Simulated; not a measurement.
# Ni4Bi, a composed functional: a self-consistent calculation at fixed positions

Program: an electronic-structure code (development build), plane waves with its own PAW datasets. The cell is a known structure type with other elements put in, then strained and with its atoms displaced. It was generated, and needn't be a real material.

## Input

Lengths are in Å, energies in eV and positions fractional. Keys for the starting density, mixing and convergence are left out.

```yaml
crystal:
  lattice:
    - [0.013933, 0.027618, 3.848471]
    - [3.113237, -3.211802, 1.913201]
    - [3.022198, 3.134697, -1.89073]
  atoms:
    - { symbol: Ni, position: [0.398048, 0.807831, 0.603061] }
    - { symbol: Ni, position: [0.193241, 0.408279, 0.805373] }
    - { symbol: Ni, position: [0.592483, 0.209096, 0.396662] }
    - { symbol: Ni, position: [0.795264, 0.58819, 0.194011] }
    - { symbol: Bi, position: [0.007906, 0.994707, 0.001856] }
kpoints:
  mp_grid: { grid: [5, 4, 4], shift: [0.5, 0.0, 0.0] }
magnetization:
  spin_polarized: false
scf:
  occupations: { method: fermi_dirac }
  lower_state_search: "off"
hamiltonian:
  pseudopotentials: { kind: paw }
  xc: { exchange: { rpbe: 0.89, rpw86: 0.11 }, correlation: pbe }
basis:
  ecutwfc: 420
```

## Result

- Free energy: -35807.4396 eV per cell, -7161.4879 eV per atom (its zero depends on the PAW datasets)
- Energy extrapolated to zero smearing: -35807.3172 eV per cell
- Valence electrons: 87
- k-points at the start of the run: 42
- Spin: not polarised

Electrons near each atom are the smooth valence density's integral over a sphere (radii in Å: Ni 1.38, Bi 1.40). The spheres may overlap, only waves up to 11 Å⁻¹ are summed, and the values aren't ionic charges.

| Atom | Electrons |
|---|---|
| Ni 1 | 17.44 |
| Ni 2 | 17.43 |
| Ni 3 | 17.43 |
| Ni 4 | 17.44 |
| Bi 5 | 12.95 |

Long-wave Fourier components of the smooth valence density, as its integral over the cell times exp(-iG·r), in electrons:

| h k l | d, Å | Re | Im |
|---|---|---|---|
| 0 1 0 | 4.475 | -6.12 | -0.44 |
| 0 0 1 | 4.365 | -3.49 | -0.12 |
| 1 0 0 | 3.315 | -5.68 | -0.80 |
| 1 1 -1 | 3.273 | -5.13 | 0.94 |
| 1 1 0 | 3.271 | -4.94 | -1.38 |
| 1 0 -1 | 3.249 | -4.94 | -0.83 |
| 0 1 -1 | 3.186 | -4.55 | -0.33 |
| 0 1 1 | 3.067 | -8.59 | 1.43 |
| 1 -1 0 | 2.304 | -7.29 | -1.86 |
| 1 2 -1 | 2.284 | -7.77 | 1.90 |
| 1 0 1 | 2.281 | 51.7 | 1.26 |
| 1 2 0 | 2.260 | 51.1 | -0.34 |
| 1 -1 -1 | 2.259 | 51.2 | 2.03 |
| 1 1 -2 | 2.247 | 51.2 | 0.46 |

This state isn't known to be the ground state.
